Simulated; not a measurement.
# ScRu, PBE: a self-consistent calculation at fixed positions

Program: an electronic-structure code (development build), plane waves with its own PAW datasets. The cell is strained, with displaced atoms. It was generated, and needn't be a real material.

## Input

Lengths are in Å, energies in eV and positions fractional. Keys for the starting density, mixing and convergence are left out.

```yaml
crystal:
  lattice:
    - [3.220536, 0.011451, -0.055348]
    - [0.011451, 3.300377, -0.066101]
    - [-0.055348, -0.066101, 3.212968]
  atoms:
    - { symbol: Sc, position: [0.420563, 0.473131, 0.503048] }
    - { symbol: Ru, position: [0.018813, 0.000147, 0.947442] }
kpoints:
  mp_grid: { grid: [6, 6, 6], shift: [0.5, 0.5, 0.0] }
magnetization:
  spin_polarized: false
scf:
  occupations: { method: fermi_dirac }
  lower_state_search: "off"
hamiltonian:
  pseudopotentials: { kind: paw }
  xc: pbe
basis:
  ecutwfc: 420
```

## Result

- Free energy: -8015.1875 eV per cell, -4007.5938 eV per atom (its zero depends on the PAW datasets)
- Energy extrapolated to zero smearing: -8015.1544 eV per cell
- Valence electrons: 27
- k-points at the start of the run: 108
- Spin: not polarised

Electrons near each atom are the smooth valence density's integral over a sphere (radii in Å: Sc 1.40, Ru 1.40). The spheres may overlap, only waves up to 11 Å⁻¹ are summed, and the values aren't ionic charges.

| Atom | Electrons |
|---|---|
| Sc 1 | 9.90 |
| Ru 2 | 15.18 |

Long-wave Fourier components of the smooth valence density, as its integral over the cell times exp(-iG·r), in electrons:

| h k l | d, Å | Re | Im |
|---|---|---|---|
| 0 1 0 | 3.298 | 3.75 | -1.18 |
| 1 0 0 | 3.219 | 4.34 | -4.49 |
| 0 0 1 | 3.210 | 3.00 | 3.49 |
| 0 1 -1 | 2.348 | 11.8 | -1.46 |
| 1 0 -1 | 2.313 | 10.7 | -0.72 |
| 1 1 0 | 2.311 | 11.0 | 2.16 |
| 1 -1 0 | 2.297 | 11.7 | 0.73 |
| 0 1 1 | 2.255 | 11.2 | 2.95 |
| 1 0 1 | 2.235 | 10.9 | 3.62 |
| 1 1 -1 | 1.924 | 1.86 | -4.79 |
| 1 -1 1 | 1.871 | 1.48 | -0.06 |
| 1 -1 -1 | 1.865 | 1.12 | -3.44 |
| 1 1 1 | 1.830 | 1.94 | -1.12 |
| 0 2 0 | 1.649 | 6.66 | 0.96 |

This state isn't known to be the ground state.
